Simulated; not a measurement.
# O4Ni2Na2, PBE +U: a self-consistent calculation at fixed positions

Program: an electronic-structure code (development build), plane waves with its own PAW datasets. The cell matches entry 4124638 of the Crystallography Open Database, at 0.983 times its volume per atom.

## Input

Lengths are in Å, energies in eV and positions fractional. Keys for the starting density, mixing and convergence are left out.

```yaml
crystal:
  lattice:
    - [2.64955548, 1.42171269, 0.0]
    - [2.64955548, -1.42171269, 0.0]
    - [3.89262947, 0.0, -10.41131142]
  atoms:
    - { symbol: O, position: [0.278, 0.278, 0.1025] }
    - { symbol: O, position: [0.278, 0.278, 0.6025] }
    - { symbol: O, position: [0.722, 0.722, 0.3975] }
    - { symbol: O, position: [0.722, 0.722, 0.8975] }
    - { symbol: Ni, position: [0.0, 0.0, 0.0] }
    - { symbol: Ni, position: [0.0, 0.0, 0.5] }
    - { symbol: Na, position: [0.5, 0.5, 0.25] }
    - { symbol: Na, position: [0.5, 0.5, 0.75] }
kpoints:
  mp_grid: { grid: [7, 7, 2], shift: [0.5, 0.5, 0.5] }
magnetization:
  spin_polarized: true
scf:
  occupations: { method: fermi_dirac }
hamiltonian:
  pseudopotentials: { kind: paw }
  xc: pbe
  hubbard:
    projectors: all-electron-ortho-atomic
    sites: [{ species: Ni, l: d, u_eff: 3.26 }]
basis:
  ecutwfc: 420
```

## Result

- Free energy: -16918.4613 eV per cell, -2114.8077 eV per atom (its zero depends on the PAW datasets)
- Energy extrapolated to zero smearing: -16918.4507 eV per cell
- Valence electrons: 78
- k-points at the start of the run: 28
- Spin: collinear
- Total spin moment of the cell: about 2.0 μB

Electrons near each atom are the smooth valence density's integral over a sphere (radii in Å: O 0.95, Ni 1.38, Na 1.40). The spheres may overlap, only waves up to 11 Å⁻¹ are summed, and the values aren't ionic charges. The spin moments are the program's own, from other spheres that don't overlap.

| Atom | Electrons | Spin moment, μB |
|---|---|---|
| O 1 | 5.65 | 0.04 |
| O 2 | 5.65 | 0.04 |
| O 3 | 5.65 | 0.04 |
| O 4 | 5.65 | 0.04 |
| Ni 5 | 18.16 | 0.87 |
| Ni 6 | 18.16 | 0.87 |
| Na 7 | 8.67 | 0.00 |
| Na 8 | 8.67 | 0.00 |

Long-wave Fourier components of the smooth valence density, as its integral over the cell times exp(-iG·r), in electrons:

| h k l | d, Å | Re | Im |
|---|---|---|---|
| 0 0 2 | 5.206 | 22.4 | 0.00 |
| 1 1 2 | 2.626 | 13.6 | 0.00 |
| 0 0 4 | 2.603 | 23.8 | 0.00 |
| 1 1 0 | 2.482 | 22.0 | 0.00 |
| 0 1 0 | 2.467 | 9.37 | 0.00 |
| 1 0 0 | 2.467 | 9.37 | 0.00 |
| 0 1 2 | 2.397 | 20.9 | 0.00 |
| 1 0 2 | 2.397 | 20.9 | 0.00 |
| 1 1 4 | 2.228 | 47.4 | 0.00 |
| 0 1 -2 | 2.093 | 44.2 | 0.00 |
| 1 0 -2 | 2.093 | 44.2 | 0.00 |
| 1 1 -2 | 1.986 | 3.23 | 0.00 |
| 0 1 4 | 1.970 | 5.74 | 0.00 |
| 1 0 4 | 1.970 | 5.74 | 0.00 |

This state isn't known to be the ground state.
